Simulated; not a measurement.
# Mg2Te2, a composed functional: a self-consistent calculation at fixed positions

Program: an electronic-structure code (development build), plane waves with its own PAW datasets. The cell is a known structure type with other elements put in, at an estimated volume. It was generated, and needn't be a real material.

## Input

Lengths are in Å, energies in eV and positions fractional. Keys for the starting density, mixing and convergence are left out.

```yaml
crystal:
  lattice:
    - [3.967913, 0.0, 0.0]
    - [-1.983957, 3.436317, 0.0]
    - [0.0, 0.0, 5.900705]
  atoms:
    - { symbol: Mg, position: [0.0, 0.0, 0.0] }
    - { symbol: Mg, position: [0.0, 0.0, 0.5] }
    - { symbol: Te, position: [0.33333, 0.66667, 0.25] }
    - { symbol: Te, position: [0.66666, 0.33333, 0.75] }
kpoints:
  mp_grid: { grid: [5, 5, 3], shift: [0.0, 0.0, 0.0] }
magnetization:
  spin_polarized: false
scf:
  occupations: { method: methfessel_paxton, width: 0.0309 }
  lower_state_search: "off"
hamiltonian:
  pseudopotentials: { kind: paw }
  xc: { exchange: { rpw86: 0.65, rpbe: 0.35 }, correlation: pbe }
basis:
  ecutwfc: 420
```

## Result

- Free energy: -17896.6516 eV per cell, -4474.1629 eV per atom (its zero depends on the PAW datasets)
- Energy extrapolated to zero smearing: -17896.6516 eV per cell
- Valence electrons: 52
- k-points at the start of the run: 10
- Spin: not polarised

Electrons near each atom are the smooth valence density's integral over a sphere (radii in Å: Mg 1.40, Te 1.40). The spheres may overlap, only waves up to 11 Å⁻¹ are summed, and the values aren't ionic charges.

| Atom | Electrons |
|---|---|
| Mg 1 | 9.26 |
| Mg 2 | 9.26 |
| Te 3 | 14.49 |
| Te 4 | 14.49 |

Long-wave Fourier components of the smooth valence density, as its integral over the cell times exp(-iG·r), in electrons:

| h k l | d, Å | Re | Im |
|---|---|---|---|
| 0 1 0 | 3.436 | 4.46 | 0.00 |
| 1 0 0 | 3.436 | 4.46 | 0.00 |
| 1 -1 0 | 3.436 | 4.46 | 0.00 |
| 0 1 1 | 2.970 | 16.3 | 0.00 |
| 0 1 -1 | 2.970 | -16.3 | 0.00 |
| 1 0 1 | 2.970 | -16.3 | 0.00 |
| 1 0 -1 | 2.970 | 16.3 | 0.00 |
| 1 -1 1 | 2.970 | 16.3 | 0.00 |
| 1 -1 -1 | 2.970 | -16.3 | 0.00 |
| 0 0 2 | 2.950 | -4.59 | 0.00 |
| 0 1 2 | 2.239 | 19.1 | 0.00 |
| 0 1 -2 | 2.239 | 19.1 | 0.00 |
| 1 0 2 | 2.239 | 19.1 | 0.00 |
| 1 0 -2 | 2.239 | 19.1 | 0.00 |

This state isn't known to be the ground state.
